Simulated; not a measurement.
# SbPrNi, PBE: a self-consistent calculation at fixed positions

Program: an electronic-structure code (development build), plane waves with its own PAW datasets. The cell is a known structure type with other elements put in, then strained and with its atoms displaced. It was generated, and needn't be a real material.

## Input

Lengths are in Å, energies in eV and positions fractional. Keys for the starting density, mixing and convergence are left out.

```yaml
crystal:
  lattice:
    - [-0.007189, 3.302778, 3.317544]
    - [3.277643, 0.003478, 3.306877]
    - [3.255555, 3.270023, 0.025567]
  atoms:
    - { symbol: Sb, position: [0.980821, 0.051101, 0.977741] }
    - { symbol: Pr, position: [0.500198, 0.483598, 0.474822] }
    - { symbol: Ni, position: [0.219554, 0.30819, 0.258878] }
kpoints:
  mp_grid: { grid: [5, 5, 5], shift: [0.0, 0.5, 0.5] }
magnetization:
  spin_polarized: false
scf:
  occupations: { method: fermi_dirac }
  lower_state_search: "off"
hamiltonian:
  pseudopotentials: { kind: paw }
  xc: pbe
basis:
  ecutwfc: 420
```

## Result

- Free energy: -19260.4401 eV per cell, -6420.1467 eV per atom (its zero depends on the PAW datasets)
- Energy extrapolated to zero smearing: -19260.2210 eV per cell
- Valence electrons: 46
- k-points at the start of the run: 63
- Spin: not polarised

Electrons near each atom are the smooth valence density's integral over a sphere (radii in Å: Sb 1.40, Pr 1.40, Ni 1.38). The spheres may overlap, only waves up to 11 Å⁻¹ are summed, and the values aren't ionic charges.

| Atom | Electrons |
|---|---|
| Sb 1 | 13.19 |
| Pr 2 | 10.54 |
| Ni 3 | 17.66 |

Long-wave Fourier components of the smooth valence density, as the integral over the cell of the density times exp(-iG·r), in electrons:

| h k l | d, Å | Re | Im |
|---|---|---|---|
| 1 0 0 | 3.812 | 5.92 | -13.5 |
| 1 1 1 | 3.801 | 6.84 | 12.1 |
| 0 1 0 | 3.796 | -2.78 | -18.2 |
| 0 0 1 | 3.762 | 2.28 | -14.7 |
| 1 1 0 | 3.299 | 1.67 | 1.22 |
| 1 0 1 | 3.284 | 1.37 | 1.53 |
| 0 1 1 | 3.270 | 2.46 | 5.73 |
| 2 1 1 | 2.341 | 22.2 | 0.86 |
| 1 2 1 | 2.328 | 19.5 | -7.92 |
| 1 -1 0 | 2.328 | 19.8 | 8.80 |
| 1 0 -1 | 2.317 | 21.7 | 2.19 |
| 0 1 -1 | 2.315 | 20.9 | -6.83 |
| 1 1 2 | 2.307 | 21.2 | -1.36 |
| 2 2 1 | 1.994 | -0.75 | -11.9 |

This state isn't known to be the ground state. Spin polarisation was switched off, and a magnetic state may lie much lower.
